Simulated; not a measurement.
# K2BrF6Na, LDA: a self-consistent calculation at fixed positions

Program: an electronic-structure code (development build), plane waves with its own PAW datasets. The cell is a known structure type with other elements put in, at an estimated volume. It was generated, and needn't be a real material.

## Input

Lengths are in Å, energies in eV and positions fractional. Keys for the starting density, mixing and convergence are left out.

```yaml
crystal:
  lattice:
    - [0.0, 4.364062, 4.364062]
    - [4.364062, 0.0, 4.364062]
    - [4.364062, 4.364062, 0.0]
  atoms:
    - { symbol: K, position: [0.25, 0.25, 0.25] }
    - { symbol: K, position: [0.75, 0.75, 0.75] }
    - { symbol: Br, position: [0.0, 0.0, 0.0] }
    - { symbol: F, position: [0.7658, 0.2342, 0.2342] }
    - { symbol: F, position: [0.2342, 0.7658, 0.2342] }
    - { symbol: F, position: [0.2342, 0.7658, 0.7658] }
    - { symbol: F, position: [0.7658, 0.2342, 0.7658] }
    - { symbol: F, position: [0.2342, 0.2342, 0.7658] }
    - { symbol: F, position: [0.7658, 0.7658, 0.2342] }
    - { symbol: Na, position: [0.5, 0.5, 0.5] }
kpoints:
  mp_grid: { grid: [4, 4, 4], shift: [0.0, 0.0, 0.0] }
magnetization:
  spin_polarized: false
scf:
  occupations: { method: fermi_dirac }
  lower_state_search: "off"
hamiltonian:
  pseudopotentials: { kind: paw }
  xc: lda
basis:
  ecutwfc: 420
```

## Result

- Free energy: -11916.2635 eV per cell, -1191.6263 eV per atom (its zero depends on the PAW datasets)
- Energy extrapolated to zero smearing: -11916.1282 eV per cell
- Valence electrons: 76
- k-points at the start of the run: 8
- Spin: not polarised

Electrons near each atom are the smooth valence density's integral over a sphere (radii in Å: K 1.40, Br 1.40, F 0.96, Na 1.40). The spheres may overlap, only waves up to 11 Å⁻¹ are summed, and the values aren't ionic charges.

| Atom | Electrons |
|---|---|
| K 1 | 7.77 |
| K 2 | 7.77 |
| Br 3 | 6.30 |
| F 4 | 6.63 |
| F 5 | 6.63 |
| F 6 | 6.63 |
| F 7 | 6.63 |
| F 8 | 6.63 |
| F 9 | 6.63 |
| Na 10 | 8.41 |

Long-wave Fourier components of the smooth valence density, as its integral over the cell times exp(-iG·r), in electrons:

| h k l | d, Å | Re | Im |
|---|---|---|---|
| 0 0 1 | 5.039 | 0.79 | 0.00 |
| 0 1 0 | 5.039 | 0.79 | 0.00 |
| 1 0 0 | 5.039 | 0.79 | 0.00 |
| 1 1 1 | 5.039 | 0.79 | 0.00 |
| 0 1 1 | 4.364 | 11.6 | 0.00 |
| 1 0 1 | 4.364 | 11.6 | 0.00 |
| 1 1 0 | 4.364 | 11.6 | 0.00 |
| 0 1 -1 | 3.086 | 9.06 | 0.00 |
| 1 0 -1 | 3.086 | 9.06 | 0.00 |
| 1 1 2 | 3.086 | 9.06 | 0.00 |
| 1 2 1 | 3.086 | 9.06 | 0.00 |
| 1 -1 0 | 3.086 | 9.06 | 0.00 |
| 2 1 1 | 3.086 | 9.06 | 0.00 |
| 1 1 -1 | 2.632 | -5.28 | 0.00 |

This state isn't known to be the ground state.
